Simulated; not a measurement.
# Hg2In4S8Se, r2SCAN: a self-consistent calculation at fixed positions

Program: an electronic-structure code (development build), plane waves with its own PAW datasets. The cell is a crystal's, with a point defect. It was generated, and needn't be a real material.

## Input

Lengths are in Å, energies in eV and positions fractional. Keys for the starting density, mixing and convergence are left out.

```yaml
crystal:
  lattice:
    - [0.065587, 5.3067, 5.192731]
    - [5.508534, 0.004654, 5.253665]
    - [5.599194, 5.458294, -0.086006]
  atoms:
    - { symbol: Hg, position: [0.995142, 0.008143, 0.999519] }
    - { symbol: Hg, position: [0.248353, 0.254192, 0.24858] }
    - { symbol: In, position: [0.6302, 0.619014, 0.625061] }
    - { symbol: In, position: [0.127154, 0.633288, 0.629788] }
    - { symbol: In, position: [0.617428, 0.612227, 0.131479] }
    - { symbol: In, position: [0.624797, 0.113299, 0.638029] }
    - { symbol: S, position: [0.398395, 0.378004, 0.38972] }
    - { symbol: S, position: [0.416943, 0.858917, 0.857875] }
    - { symbol: S, position: [0.382881, 0.38946, 0.83432] }
    - { symbol: S, position: [0.859615, 0.419485, 0.859071] }
    - { symbol: S, position: [0.831455, 0.391652, 0.383578] }
    - { symbol: S, position: [0.85985, 0.864066, 0.858837] }
    - { symbol: S, position: [0.383012, 0.830407, 0.393192] }
    - { symbol: S, position: [0.868888, 0.854083, 0.415298] }
    - { symbol: Se, position: [0.418343, 0.023126, 0.53196] }
kpoints:
  mp_grid: { grid: [3, 3, 3], shift: [0.5, 0.0, 0.0] }
magnetization:
  spin_polarized: false
scf:
  occupations: { method: fermi_dirac }
  lower_state_search: "off"
hamiltonian:
  pseudopotentials: { kind: paw }
  xc: r2scan
basis:
  ecutwfc: 500
```

## Result

- Free energy: -62827.8672 eV per cell, -4188.5245 eV per atom (its zero depends on the PAW datasets)
- Energy extrapolated to zero smearing: -62827.8145 eV per cell
- Valence electrons: 156
- k-points at the start of the run: 14
- Spin: not polarised

Electrons near each atom are the smooth valence density's integral over a sphere (radii in Å: Hg 1.40, In 1.40, S 1.32, Se 1.40). The spheres may overlap, only waves up to 11 Å⁻¹ are summed, and the values aren't ionic charges.

| Atom | Electrons |
|---|---|
| Hg 1 | 18.54 |
| Hg 2 | 18.68 |
| In 3 | 11.63 |
| In 4 | 11.61 |
| In 5 | 11.60 |
| In 6 | 11.66 |
| S 7 | 5.59 |
| S 8 | 5.65 |
| S 9 | 5.44 |
| S 10 | 5.45 |
| S 11 | 5.43 |
| S 12 | 5.44 |
| S 13 | 5.55 |
| S 14 | 5.44 |
| Se 15 | 15.75 |

Long-wave Fourier components of the smooth valence density, as its integral over the cell times exp(-iG·r), in electrons:

| h k l | d, Å | Re | Im |
|---|---|---|---|
| 0 0 1 | 6.345 | -15.3 | 5.23 |
| 0 1 0 | 6.209 | 12.0 | -1.17 |
| 1 1 1 | 6.208 | 12.4 | 0.42 |
| 1 0 0 | 6.112 | -14.0 | -5.14 |
| 0 1 1 | 5.519 | -14.3 | 4.23 |
| 1 0 1 | 5.377 | 12.7 | 4.65 |
| 1 1 0 | 5.265 | -11.5 | -4.92 |
| 1 1 2 | 3.908 | 18.0 | -1.86 |
| 1 0 -1 | 3.817 | 39.4 | 8.18 |
| 0 1 -1 | 3.815 | 18.1 | -4.59 |
| 1 2 1 | 3.802 | 42.4 | -1.87 |
| 1 -1 0 | 3.798 | 20.5 | -7.17 |
| 2 1 1 | 3.711 | 20.5 | -4.82 |
| 0 1 2 | 3.345 | 34.4 | 17.7 |

This state isn't known to be the ground state.
